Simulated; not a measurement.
# TbRu3Si2, BLYP: a self-consistent calculation at fixed positions

Program: an electronic-structure code (development build), plane waves with its own PAW datasets. The cell is disordered. It was generated, and needn't be a real material.

## Input

Lengths are in Å, energies in eV and positions fractional. Keys for the starting density, mixing and convergence are left out.

```yaml
crystal:
  lattice:
    - [4.193288, 0.611636, -0.632059]
    - [0.573297, 5.568341, -0.12459]
    - [0.846076, -0.373406, 4.435274]
  atoms:
    - { symbol: Tb, position: [0.706776, 0.652147, 0.993545] }
    - { symbol: Ru, position: [0.093348, 0.026518, 0.058244] }
    - { symbol: Ru, position: [0.691792, 0.038004, 0.62245] }
    - { symbol: Ru, position: [0.27628, 0.774151, 0.515103] }
    - { symbol: Si, position: [0.850211, 0.368855, 0.429446] }
    - { symbol: Si, position: [0.254072, 0.391789, 0.7055] }
kpoints:
  mp_grid: { grid: [4, 4, 4], shift: [0.0, 0.5, 0.0] }
magnetization:
  spin_polarized: false
scf:
  occupations: { method: gaussian, width: 0.0462 }
  lower_state_search: "off"
hamiltonian:
  pseudopotentials: { kind: paw }
  xc: blyp
basis:
  ecutwfc: 420
```

## Result

- Free energy: -28915.3649 eV per cell, -4819.2275 eV per atom (its zero depends on the PAW datasets)
- Energy extrapolated to zero smearing: -28915.3572 eV per cell
- Valence electrons: 75
- k-points at the start of the run: 32
- Spin: not polarised

Electrons near each atom are the smooth valence density's integral over a sphere (radii in Å: Tb 1.40, Ru 1.40, Si 1.40). The spheres may overlap, only waves up to 11 Å⁻¹ are summed, and the values aren't ionic charges.

| Atom | Electrons |
|---|---|
| Tb 1 | 17.17 |
| Ru 2 | 15.10 |
| Ru 3 | 15.33 |
| Ru 4 | 15.27 |
| Si 5 | 3.83 |
| Si 6 | 3.80 |

Long-wave Fourier components of the smooth valence density, as its integral over the cell times exp(-iG·r), in electrons:

| h k l | d, Å | Re | Im |
|---|---|---|---|
| 0 1 0 | 5.404 | 15.4 | 17.2 |
| 0 0 1 | 4.509 | 2.27 | 7.29 |
| 1 0 0 | 4.149 | 1.10 | 6.04 |
| 1 1 0 | 3.775 | 8.54 | -10.9 |
| 0 1 -1 | 3.634 | -5.54 | -1.30 |
| 0 1 1 | 3.312 | -5.16 | 3.78 |
| 1 0 1 | 3.130 | 1.80 | 2.85 |
| 1 0 -1 | 2.981 | 14.1 | 14.5 |
| 1 -1 0 | 2.955 | 4.09 | 0.95 |
| 1 1 -1 | 2.925 | 0.57 | -14.5 |
| 1 1 1 | 2.865 | -17.9 | -21.0 |
| 0 2 0 | 2.702 | 4.09 | -12.8 |
| 1 2 0 | 2.576 | 20.1 | 8.62 |
| 1 -1 1 | 2.575 | 22.4 | -17.5 |

This state isn't known to be the ground state.
